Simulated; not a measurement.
# SnGd2Au2, r2SCAN: a self-consistent calculation at fixed positions

Program: an electronic-structure code (development build), plane waves with its own PAW datasets. The cell is a crystal's, with a point defect. It was generated, and needn't be a real material.

## Input

Lengths are in Å, energies in eV and positions fractional. Keys for the starting density, mixing and convergence are left out.

```yaml
crystal:
  lattice:
    - [2.266732, 4.027652, -0.078543]
    - [-2.246388, 4.015906, -0.086004]
    - [0.011867, -0.151096, 7.006219]
  atoms:
    - { symbol: Sn, position: [0.641776, 0.675044, 0.46084] }
    - { symbol: Gd, position: [0.008546, 0.994775, 0.253366] }
    - { symbol: Gd, position: [0.99866, 0.010392, 0.756703] }
    - { symbol: Au, position: [0.665744, 0.663585, 0.078722] }
    - { symbol: Au, position: [0.336488, 0.342691, 0.574822] }
kpoints:
  mp_grid: { grid: [5, 5, 3], shift: [0.5, 0.0, 0.5] }
magnetization:
  spin_polarized: false
scf:
  occupations: { method: fermi_dirac, width: 0.0466 }
  lower_state_search: standard
hamiltonian:
  pseudopotentials: { kind: paw }
  xc: r2scan
basis:
  ecutwfc: 500
```

## Result

- Free energy: -51044.8906 eV per cell, -10208.9781 eV per atom (its zero depends on the PAW datasets)
- Energy extrapolated to zero smearing: -51044.8682 eV per cell
- Valence electrons: 88
- k-points at the start of the run: 38
- Spin: not polarised

Electrons near each atom are the smooth valence density's integral over a sphere (radii in Å: Sn 1.40, Gd 1.40, Au 1.40). The spheres may overlap, only waves up to 11 Å⁻¹ are summed, and the values aren't ionic charges.

| Atom | Electrons |
|---|---|
| Sn 1 | 12.57 |
| Gd 2 | 15.98 |
| Gd 3 | 15.85 |
| Au 4 | 17.95 |
| Au 5 | 18.05 |

Long-wave Fourier components of the smooth valence density, as its integral over the cell times exp(-iG·r), in electrons:

| h k l | d, Å | Re | Im |
|---|---|---|---|
| 0 0 1 | 7.002 | -12.0 | -3.40 |
| 1 1 0 | 4.019 | 8.53 | -9.86 |
| 1 0 0 | 3.944 | 4.58 | 7.24 |
| 0 1 0 | 3.926 | 5.67 | 8.73 |
| 1 1 -1 | 3.551 | 16.1 | -14.1 |
| 0 0 2 | 3.501 | -0.50 | -15.9 |
| 1 0 -1 | 3.462 | -5.56 | 11.6 |
| 0 1 -1 | 3.460 | -8.84 | 10.8 |
| 1 1 1 | 3.424 | -9.18 | -11.2 |
| 1 0 1 | 3.411 | 17.3 | 14.4 |
| 0 1 1 | 3.391 | 17.9 | 12.4 |
| 1 1 -2 | 2.696 | -30.5 | -12.3 |
| 0 1 -2 | 2.644 | -25.4 | -2.94 |
| 1 0 -2 | 2.641 | -26.5 | -2.66 |

This state isn't known to be the ground state.
